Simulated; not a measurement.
# BiO8Al2Ag, r2SCAN: a self-consistent calculation at fixed positions

Program: an electronic-structure code (development build), plane waves with its own PAW datasets. The cell is a known structure type with other elements put in, at an estimated volume. It was generated, and needn't be a real material.

## Input

Lengths are in Å, energies in eV and positions fractional. Keys for the starting density, mixing and convergence are left out.

```yaml
crystal:
  lattice:
    - [0.0, 5.1375, 0.0]
    - [5.1375, 0.0, 0.0]
    - [2.56875, 2.56875, -5.990815]
  atoms:
    - { symbol: Bi, position: [0.5, 0.5, 0.0] }
    - { symbol: O, position: [0.2014, 0.3248, 0.8494] }
    - { symbol: O, position: [0.6752, 0.0508, 0.1506] }
    - { symbol: O, position: [0.9492, 0.8258, 0.8494] }
    - { symbol: O, position: [0.1742, 0.7986, 0.1506] }
    - { symbol: Al, position: [0.0, 0.0, 0.0] }
    - { symbol: O, position: [0.7886, 0.4021, 0.6616] }
    - { symbol: O, position: [0.5979, 0.4502, 0.3384] }
    - { symbol: O, position: [0.5498, 0.9363, 0.6616] }
    - { symbol: O, position: [0.0637, 0.2114, 0.3384] }
    - { symbol: Ag, position: [0.25, 0.75, 0.5] }
    - { symbol: Al, position: [0.75, 0.25, 0.5] }
kpoints:
  mp_grid: { grid: [4, 4, 3], shift: [0.0, 0.0, 0.5] }
magnetization:
  spin_polarized: false
scf:
  occupations: { method: fermi_dirac }
  lower_state_search: "off"
hamiltonian:
  pseudopotentials: { kind: paw }
  xc: r2scan
basis:
  ecutwfc: 500
```

## Result

- Free energy: -25633.3364 eV per cell, -2136.1114 eV per atom (its zero depends on the PAW datasets)
- Energy extrapolated to zero smearing: -25633.0678 eV per cell
- Valence electrons: 88
- k-points at the start of the run: 26
- Spin: not polarised

Electrons near each atom are the smooth valence density's integral over a sphere (radii in Å: Bi 1.40, O 0.95, Al 1.40, Ag 1.40). The spheres may overlap, only waves up to 11 Å⁻¹ are summed, and the values aren't ionic charges.

| Atom | Electrons |
|---|---|
| Bi 1 | 12.31 |
| O 2 | 5.58 |
| O 3 | 5.58 |
| O 4 | 5.58 |
| O 5 | 5.58 |
| Al 6 | 5.28 |
| O 7 | 5.59 |
| O 8 | 5.59 |
| O 9 | 5.59 |
| O 10 | 5.59 |
| Ag 11 | 17.55 |
| Al 12 | 5.89 |

Long-wave Fourier components of the smooth valence density, as its integral over the cell times exp(-iG·r), in electrons:

| h k l | d, Å | Re | Im |
|---|---|---|---|
| 0 0 1 | 5.991 | -3.41 | 0.00 |
| 0 1 0 | 4.722 | -6.00 | 9.82 |
| 0 1 1 | 4.722 | -6.00 | -9.82 |
| 1 0 0 | 4.722 | -6.00 | -9.83 |
| 1 0 1 | 4.722 | -6.00 | 9.82 |
| 1 1 1 | 3.633 | -6.42 | 0.00 |
| 1 -1 0 | 3.633 | -6.41 | 0.00 |
| 0 1 2 | 3.153 | -0.83 | 5.67 |
| 0 1 -1 | 3.153 | -0.83 | -5.67 |
| 1 0 2 | 3.153 | -0.83 | -5.67 |
| 1 0 -1 | 3.153 | -0.83 | 5.67 |
| 1 1 0 | 3.106 | 22.7 | 0.04 |
| 1 1 2 | 3.106 | 22.7 | -0.04 |
| 1 -1 1 | 3.106 | 22.7 | 0.04 |

This state isn't known to be the ground state.
